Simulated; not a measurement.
# O4Nb2Fe2Cl2, a composed functional: a self-consistent calculation at fixed positions

Program: an electronic-structure code (development build), plane waves with its own PAW datasets. The cell is a known structure type with other elements put in, at an estimated volume. It was generated, and needn't be a real material.

## Input

Lengths are in Å, energies in eV and positions fractional. Keys for the starting density, mixing and convergence are left out.

```yaml
crystal:
  lattice:
    - [0.0, 3.681575, 0.0]
    - [4.808264, -1.840787, 0.0]
    - [1.960246, 0.0, -8.146225]
  atoms:
    - { symbol: O, position: [0.6815, 0.363, 0.9461] }
    - { symbol: O, position: [0.3185, 0.637, 0.0539] }
    - { symbol: Nb, position: [0.6079, 0.2158, 0.7065] }
    - { symbol: Nb, position: [0.3921, 0.7842, 0.2935] }
    - { symbol: Fe, position: [0.1372, 0.2744, 0.9999] }
    - { symbol: Fe, position: [0.8628, 0.7256, 0.0001] }
    - { symbol: Cl, position: [0.3354, 0.6708, 0.6245] }
    - { symbol: Cl, position: [0.6646, 0.3292, 0.3755] }
    - { symbol: O, position: [0.0253, 0.0506, 0.8367] }
    - { symbol: O, position: [0.9747, 0.9494, 0.1633] }
kpoints:
  mp_grid: { grid: [3, 2, 1], shift: [0, 0, 0] }
magnetization:
  spin_polarized: false
scf:
  occupations: { method: fermi_dirac }
hamiltonian:
  pseudopotentials: { kind: paw }
  xc:
    exchange: pbe
    correlation: pbe
    exx: [{ coeff: 0.342, omega: 0.649 }, { coeff: 0.081 }]
basis:
  ecutwfc: 420
```

## Result

The hybrid ran on the mesh above. Its free energy and density were then corrected to a 5×4×3 mesh, by adding the change that a PBE run showed between the two meshes.

- Free energy: -22493.9184 eV per cell, -2249.3918 eV per atom (its zero depends on the PAW datasets)
- Valence electrons: 96
- k-points at the start of the run: 4
- Spin: not polarised

Electrons near each atom are the smooth valence density's integral over a sphere (radii in Å: O 0.95, Nb 1.40, Fe 1.40, Cl 1.28). The spheres may overlap, only waves up to 11 Å⁻¹ are summed, and the values aren't ionic charges.

| Atom | Electrons |
|---|---|
| O 1 | 5.80 |
| O 2 | 5.80 |
| Nb 3 | 11.01 |
| Nb 4 | 11.01 |
| Fe 5 | 16.88 |
| Fe 6 | 16.88 |
| Cl 7 | 6.24 |
| Cl 8 | 6.24 |
| O 9 | 5.81 |
| O 10 | 5.81 |

Long-wave Fourier components of the smooth valence density, as its integral over the cell times exp(-iG·r), in electrons:

| h k l | d, Å | Re | Im |
|---|---|---|---|
| 0 0 1 | 8.146 | 32.0 | 0.00 |
| 0 1 0 | 4.675 | -1.85 | 0.00 |
| 0 1 1 | 4.539 | 13.7 | 0.00 |
| 0 0 2 | 4.073 | 14.7 | 0.00 |
| 0 1 -1 | 3.698 | -17.8 | 0.00 |
| 0 1 2 | 3.504 | -9.06 | 0.00 |
| 1 0 0 | 3.426 | 5.43 | 0.00 |
| 1 -1 0 | 3.426 | 5.43 | 0.00 |
| 1 0 1 | 3.259 | 16.6 | 0.00 |
| 1 -1 -1 | 3.259 | 16.6 | 0.00 |
| 1 0 -1 | 3.065 | 27.0 | 0.00 |
| 1 -1 1 | 3.065 | 27.0 | 0.00 |
| 0 1 -2 | 2.767 | -19.3 | 0.00 |
| 1 0 2 | 2.740 | 10.5 | 0.00 |

This state isn't known to be the ground state.
